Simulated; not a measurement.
# Co2P4, B3LYP: a self-consistent calculation at fixed positions

Program: an electronic-structure code (development build), plane waves with its own PAW datasets. The cell is a known structure type with other elements put in, at an estimated volume. It was generated, and needn't be a real material.

## Input

Lengths are in Å, energies in eV and positions fractional. Keys for the starting density, mixing and convergence are left out.

```yaml
crystal:
  lattice:
    - [4.530258, 0.0, 0.0]
    - [0.0, 5.517294, 0.0]
    - [0.0, 0.0, 3.374224]
  atoms:
    - { symbol: Co, position: [0.0, 0.0, 0.0] }
    - { symbol: Co, position: [0.5, 0.5, 0.5] }
    - { symbol: P, position: [0.2017, 0.3691, 0.0] }
    - { symbol: P, position: [0.7983, 0.6309, 0.0] }
    - { symbol: P, position: [0.7017, 0.1309, 0.5] }
    - { symbol: P, position: [0.2983, 0.8691, 0.5] }
kpoints:
  mp_grid: { grid: [3, 2, 3], shift: [0, 0, 0] }
magnetization:
  spin_polarized: false
scf:
  occupations: { method: fermi_dirac, width: 0.0283 }
hamiltonian:
  pseudopotentials: { kind: paw }
  xc: b3lyp
basis:
  ecutwfc: 420
```

## Result

The hybrid ran on the mesh above. Its free energy and density were then corrected to a 4×3×5 mesh, by adding the change that a BLYP run showed between the two meshes.

- Free energy: -13304.7606 eV per cell, -2217.4601 eV per atom (its zero depends on the PAW datasets)
- Valence electrons: 54
- k-points at the start of the run: 8
- Spin: not polarised

Electrons near each atom are the smooth valence density's integral over a sphere (radii in Å: Co 1.39, P 1.39). The spheres may overlap, only waves up to 11 Å⁻¹ are summed, and the values aren't ionic charges.

| Atom | Electrons |
|---|---|
| Co 1 | 17.51 |
| Co 2 | 17.51 |
| P 3 | 4.73 |
| P 4 | 4.73 |
| P 5 | 4.73 |
| P 6 | 4.73 |

Long-wave Fourier components of the smooth valence density, as the integral over the cell of the density times exp(-iG·r), in electrons:

| h k l | d, Å | Re | Im |
|---|---|---|---|
| 1 1 0 | 3.501 | 25.3 | 0.00 |
| 1 -1 0 | 3.501 | 25.3 | 0.00 |
| 0 1 1 | 2.879 | 20.5 | 0.00 |
| 0 1 -1 | 2.879 | 20.5 | 0.00 |
| 0 2 0 | 2.759 | 23.8 | 0.00 |
| 1 0 1 | 2.706 | 25.7 | 0.00 |
| 1 0 -1 | 2.706 | 25.7 | 0.00 |
| 1 1 1 | 2.430 | -2.67 | 0.00 |
| 1 1 -1 | 2.430 | -2.67 | 0.00 |
| 1 -1 1 | 2.430 | 2.67 | 0.00 |
| 1 -1 -1 | 2.430 | 2.67 | 0.00 |
| 1 2 0 | 2.356 | 3.17 | 0.00 |
| 1 -2 0 | 2.356 | -3.17 | 0.00 |
| 2 0 0 | 2.265 | 18.8 | 0.00 |

This state isn't known to be the ground state. Spin polarisation was switched off, and a magnetic state may lie much lower.
